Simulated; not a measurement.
# SeTh, a composed functional: a self-consistent calculation at fixed positions

Program: an electronic-structure code (development build), plane waves with its own PAW datasets. The cell is a known structure type with other elements put in, then strained and with its atoms displaced. It was generated, and needn't be a real material.

## Input

Lengths are in Å, energies in eV and positions fractional. Keys for the starting density, mixing and convergence are left out.

```yaml
crystal:
  lattice:
    - [-0.007807, 2.918351, 2.902074]
    - [2.894791, 0.018266, 2.876001]
    - [2.893415, 2.890902, 0.019642]
  atoms:
    - { symbol: Se, position: [0.526103, 0.496643, 0.482723] }
    - { symbol: Th, position: [0.003969, 0.02082, 0.9879] }
kpoints:
  mp_grid: { grid: [5, 5, 5], shift: [0.5, 0.5, 0.0] }
magnetization:
  spin_polarized: false
scf:
  occupations: { method: fermi_dirac }
  lower_state_search: "off"
hamiltonian:
  pseudopotentials: { kind: paw }
  xc: { exchange: r2scan, correlation: pbe }
basis:
  ecutwfc: 500
```

## Result

- Free energy: -18723.5396 eV per cell, -9361.7698 eV per atom (its zero depends on the PAW datasets)
- Energy extrapolated to zero smearing: -18723.5280 eV per cell
- Valence electrons: 28
- k-points at the start of the run: 63
- Spin: not polarised

Electrons near each atom are the smooth valence density's integral over a sphere (radii in Å: Se 1.40, Th 1.40). The spheres may overlap, only waves up to 11 Å⁻¹ are summed, and the values aren't ionic charges.

| Atom | Electrons |
|---|---|
| Se 1 | 15.48 |
| Th 2 | 8.61 |

Long-wave Fourier components of the smooth valence density, as the integral over the cell of the density times exp(-iG·r), in electrons:

| h k l | d, Å | Re | Im |
|---|---|---|---|
| 1 0 0 | 3.362 | -6.84 | 1.81 |
| 1 1 1 | 3.350 | -7.01 | 0.02 |
| 0 1 0 | 3.321 | -7.05 | -0.86 |
| 0 0 1 | 3.319 | -6.96 | -0.91 |
| 0 1 1 | 2.898 | 14.1 | 1.18 |
| 1 0 1 | 2.895 | 14.1 | -0.41 |
| 1 1 0 | 2.879 | 13.9 | -2.04 |
| 2 1 1 | 2.058 | 9.04 | -1.71 |
| 1 -1 0 | 2.051 | 9.01 | -1.36 |
| 1 1 2 | 2.045 | 9.08 | 0.59 |
| 1 0 -1 | 2.045 | 8.82 | -2.27 |
| 1 2 1 | 2.040 | 9.07 | -0.34 |
| 0 1 -1 | 2.026 | 8.95 | -0.91 |
| 2 0 1 | 1.755 | -6.16 | 1.48 |

This state isn't known to be the ground state.
